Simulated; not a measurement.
# Th2Mg4, r2SCAN: a self-consistent calculation at fixed positions

Program: an electronic-structure code (development build), plane waves with its own PAW datasets. The cell matches entry 2310956 of the Crystallography Open Database, at 0.978 times its volume per atom.

## Input

Lengths are in Å, energies in eV and positions fractional. Keys for the starting density, mixing and convergence are left out.

```yaml
crystal:
  lattice:
    - [0.0, 4.252882, 4.252882]
    - [4.252882, 0.0, 4.252882]
    - [4.252882, 4.252882, 0.0]
  atoms:
    - { symbol: Th, position: [0.0, 0.0, 0.0] }
    - { symbol: Th, position: [0.25, 0.25, 0.25] }
    - { symbol: Mg, position: [0.625, 0.625, 0.625] }
    - { symbol: Mg, position: [0.125, 0.625, 0.625] }
    - { symbol: Mg, position: [0.625, 0.625, 0.125] }
    - { symbol: Mg, position: [0.625, 0.125, 0.625] }
kpoints:
  mp_grid: { grid: [4, 4, 4], shift: [0.0, 0.0, 0.0] }
magnetization:
  spin_polarized: false
scf:
  occupations: { method: fermi_dirac }
  lower_state_search: "off"
hamiltonian:
  pseudopotentials: { kind: paw }
  xc: r2scan
basis:
  ecutwfc: 500
```

## Result

- Free energy: -34194.8651 eV per cell, -5699.1442 eV per atom (its zero depends on the PAW datasets)
- Energy extrapolated to zero smearing: -34194.7977 eV per cell
- Valence electrons: 64
- k-points at the start of the run: 8
- Spin: not polarised

Electrons near each atom are the smooth valence density's integral over a sphere (radii in Å: Th 1.40, Mg 1.40). The spheres may overlap, only waves up to 11 Å⁻¹ are summed, and the values aren't ionic charges.

| Atom | Electrons |
|---|---|
| Th 1 | 8.46 |
| Th 2 | 8.46 |
| Mg 3 | 8.98 |
| Mg 4 | 8.98 |
| Mg 5 | 8.98 |
| Mg 6 | 8.98 |

Long-wave Fourier components of the smooth valence density, as its integral over the cell times exp(-iG·r), in electrons:

| h k l | d, Å | Re | Im |
|---|---|---|---|
| 0 0 1 | 4.911 | -4.55 | 4.55 |
| 0 1 0 | 4.911 | -4.55 | 4.55 |
| 1 0 0 | 4.911 | -4.55 | 4.55 |
| 1 1 1 | 4.911 | -4.55 | -4.55 |
| 0 1 -1 | 3.007 | 7.33 | 0.00 |
| 1 0 -1 | 3.007 | 7.33 | 0.00 |
| 1 1 2 | 3.007 | 7.33 | 0.00 |
| 1 -1 0 | 3.007 | 7.33 | 0.00 |
| 1 2 1 | 3.007 | 7.33 | 0.00 |
| 2 1 1 | 3.007 | 7.33 | 0.00 |
| 0 1 2 | 2.565 | 11.9 | 11.9 |
| 0 2 1 | 2.565 | 11.9 | 11.9 |
| 1 0 2 | 2.565 | 11.9 | 11.9 |
| 1 1 -1 | 2.565 | 11.9 | -11.9 |

This state isn't known to be the ground state.
